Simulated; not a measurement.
# Ti4Ge2O8, PBE +U: a self-consistent calculation at fixed positions

Program: an electronic-structure code (development build), plane waves with its own PAW datasets. The cell is a known structure type with other elements put in, then strained and with its atoms displaced. It was generated, and needn't be a real material.

## Input

Lengths are in Å, energies in eV and positions fractional. Keys for the starting density, mixing and convergence are left out.

```yaml
crystal:
  lattice:
    - [-0.054824, 4.108972, 4.086275]
    - [4.082085, -0.058208, 4.089659]
    - [4.054621, 4.084892, -0.030744]
  atoms:
    - { symbol: Ti, position: [0.502598, 0.508, 0.495409], spin: 1.0 }
    - { symbol: Ti, position: [0.049463, 0.489893, 0.486931], spin: 1.0 }
    - { symbol: Ti, position: [0.489736, 0.47045, 0.008287], spin: 1.0 }
    - { symbol: Ti, position: [0.487011, 0.019902, 0.513732], spin: 1.0 }
    - { symbol: Ge, position: [0.125093, 0.118182, 0.123414], spin: 0.0 }
    - { symbol: Ge, position: [0.898042, 0.892186, 0.884235], spin: 0.0 }
    - { symbol: O, position: [0.232454, 0.248627, 0.230869], spin: 0.0 }
    - { symbol: O, position: [0.260607, 0.75032, 0.744609], spin: 0.0 }
    - { symbol: O, position: [0.243458, 0.246609, 0.763464], spin: 0.0 }
    - { symbol: O, position: [0.723517, 0.210187, 0.786485], spin: 0.0 }
    - { symbol: O, position: [0.776737, 0.199124, 0.280566], spin: 0.0 }
    - { symbol: O, position: [0.764545, 0.754236, 0.735739], spin: 0.0 }
    - { symbol: O, position: [0.214666, 0.78255, 0.275039], spin: 0.0 }
    - { symbol: O, position: [0.752249, 0.759749, 0.221627], spin: 0.0 }
kpoints:
  mp_grid: { grid: [4, 4, 4], shift: [0.0, 0.0, 0.0] }
magnetization:
  spin_polarized: true
scf:
  occupations: { method: tetrahedron }
hamiltonian:
  pseudopotentials: { kind: paw }
  xc: pbe
  hubbard:
    projectors: all-electron-ortho-atomic
    sites: [{ species: Ti, l: d, u_eff: 3.28 }]
basis:
  ecutwfc: 420
```

## Result

- Free energy: -23122.1490 eV per cell, -1651.5821 eV per atom (its zero depends on the PAW datasets)
- Valence electrons: 124
- k-points at the start of the run: 36
- Spin: collinear
- Total spin moment of the cell: about 0.0 μB

Electrons near each atom are the smooth valence density's integral over a sphere (radii in Å: Ti 1.40, Ge 1.40, O 0.95). The spheres may overlap, only waves up to 11 Å⁻¹ are summed, and the values aren't ionic charges. The spin moments are the program's own, from other spheres that don't overlap.

| Atom | Electrons | Spin moment, μB |
|---|---|---|
| Ti 1 | 11.51 | -1.15 |
| Ti 2 | 11.73 | 1.07 |
| Ti 3 | 11.55 | -1.04 |
| Ti 4 | 11.76 | 1.00 |
| Ge 5 | 16.51 | 0.00 |
| Ge 6 | 15.88 | 0.00 |
| O 7 | 6.02 | 0.00 |
| O 8 | 5.92 | 0.01 |
| O 9 | 5.97 | 0.00 |
| O 10 | 6.02 | 0.00 |
| O 11 | 5.95 | 0.02 |
| O 12 | 5.76 | 0.00 |
| O 13 | 6.01 | 0.02 |
| O 14 | 5.94 | -0.02 |

Long-wave Fourier components of the smooth valence density, as its integral over the cell times exp(-iG·r), in electrons:

| h k l | d, Å | Re | Im |
|---|---|---|---|
| 0 1 0 | 4.778 | 3.23 | -3.33 |
| 1 0 0 | 4.773 | 0.08 | -5.37 |
| 0 0 1 | 4.736 | -1.50 | -1.13 |
| 1 1 1 | 4.689 | 1.74 | 0.76 |
| 1 0 1 | 4.125 | 2.21 | -0.74 |
| 1 1 0 | 4.103 | 2.70 | 6.66 |
| 0 1 1 | 4.095 | 2.31 | -1.57 |
| 1 -1 0 | 2.936 | 20.3 | 1.19 |
| 0 1 -1 | 2.921 | 19.1 | -2.51 |
| 1 0 -1 | 2.908 | 18.6 | 5.13 |
| 2 1 1 | 2.897 | -18.5 | -4.41 |
| 1 2 1 | 2.889 | -18.2 | -1.56 |
| 1 1 2 | 2.878 | -18.0 | 11.0 |
| 1 -1 1 | 2.503 | 26.7 | -4.09 |

This state isn't known to be the ground state.
